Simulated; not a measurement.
# CH3, PBE: a self-consistent calculation at fixed positions

Program: an electronic-structure code (development build), plane waves with its own PAW datasets. The system is an isolated atom, molecule or cluster in a periodic box.

## Input

Lengths are in Å, energies in eV and positions fractional. Keys for the starting density, mixing and convergence are left out.

```yaml
crystal:
  lattice:
    - [10.265359, 0.0, 0.0]
    - [0.0, 9.147256, 0.0]
    - [0.0, 0.0, 10.184747]
  atoms:
    - { symbol: C, position: [0.510202937, 0.528683944, 0.494341144], spin: 1.0 }
    - { symbol: H, position: [0.418060772, 0.487366621, 0.461561433] }
    - { symbol: H, position: [0.581939228, 0.503483365, 0.419285611] }
    - { symbol: H, position: [0.539847269, 0.471316056, 0.580714389] }
kpoints:
  mp_grid: { grid: [1, 1, 1], shift: [0.0, 0.0, 0.0] }
magnetization:
  spin_polarized: true
scf:
  occupations: { method: fermi_dirac }
hamiltonian:
  pseudopotentials: { kind: paw }
  xc: pbe
basis:
  ecutwfc: 420
```

## Result

- Free energy: -296.9362 eV per cell, -74.2341 eV per atom (its zero depends on the PAW datasets)
- Energy extrapolated to zero smearing: -296.9362 eV per cell
- Valence electrons: 7
- k-points at the start of the run: 1
- Spin: collinear
- Total spin moment of the cell: about 1.0 μB

Electrons near each atom are the smooth valence density's integral over a sphere (radii in Å: C 1.06, H 0.66). The spheres may overlap, only waves up to 11 Å⁻¹ are summed, and the values aren't ionic charges. The spin moments are the program's own, from other spheres that don't overlap.

| Atom | Electrons | Spin moment, μB |
|---|---|---|
| C 1 | 4.22 | 0.17 |
| H 2 | 0.89 | 0.00 |
| H 3 | 0.88 | 0.00 |
| H 4 | 0.90 | 0.00 |

Long-wave Fourier components of the smooth valence density, as its integral over the cell times exp(-iG·r), in electrons:

| h k l | d, Å | Re | Im |
|---|---|---|---|
| 1 0 0 | 10.265 | -6.43 | 0.48 |
| 0 0 1 | 10.185 | -6.43 | -0.35 |
| 0 1 0 | 9.147 | -6.52 | 0.52 |
| 1 0 1 | 7.230 | 5.93 | -0.12 |
| 1 0 -1 | 7.230 | 5.90 | -0.67 |
| 1 1 0 | 6.829 | 5.94 | -0.94 |
| 1 -1 0 | 6.829 | 6.04 | 0.05 |
| 0 1 1 | 6.805 | 6.08 | -0.17 |
| 0 1 -1 | 6.805 | 5.90 | -0.84 |
| 1 1 1 | 5.672 | -5.56 | 0.61 |
| 1 1 -1 | 5.672 | -5.37 | 1.08 |
| 1 -1 1 | 5.672 | -5.49 | -0.41 |
| 1 -1 -1 | 5.672 | -5.63 | 0.18 |
| 2 0 0 | 5.133 | 4.97 | -0.82 |

This state isn't known to be the ground state.
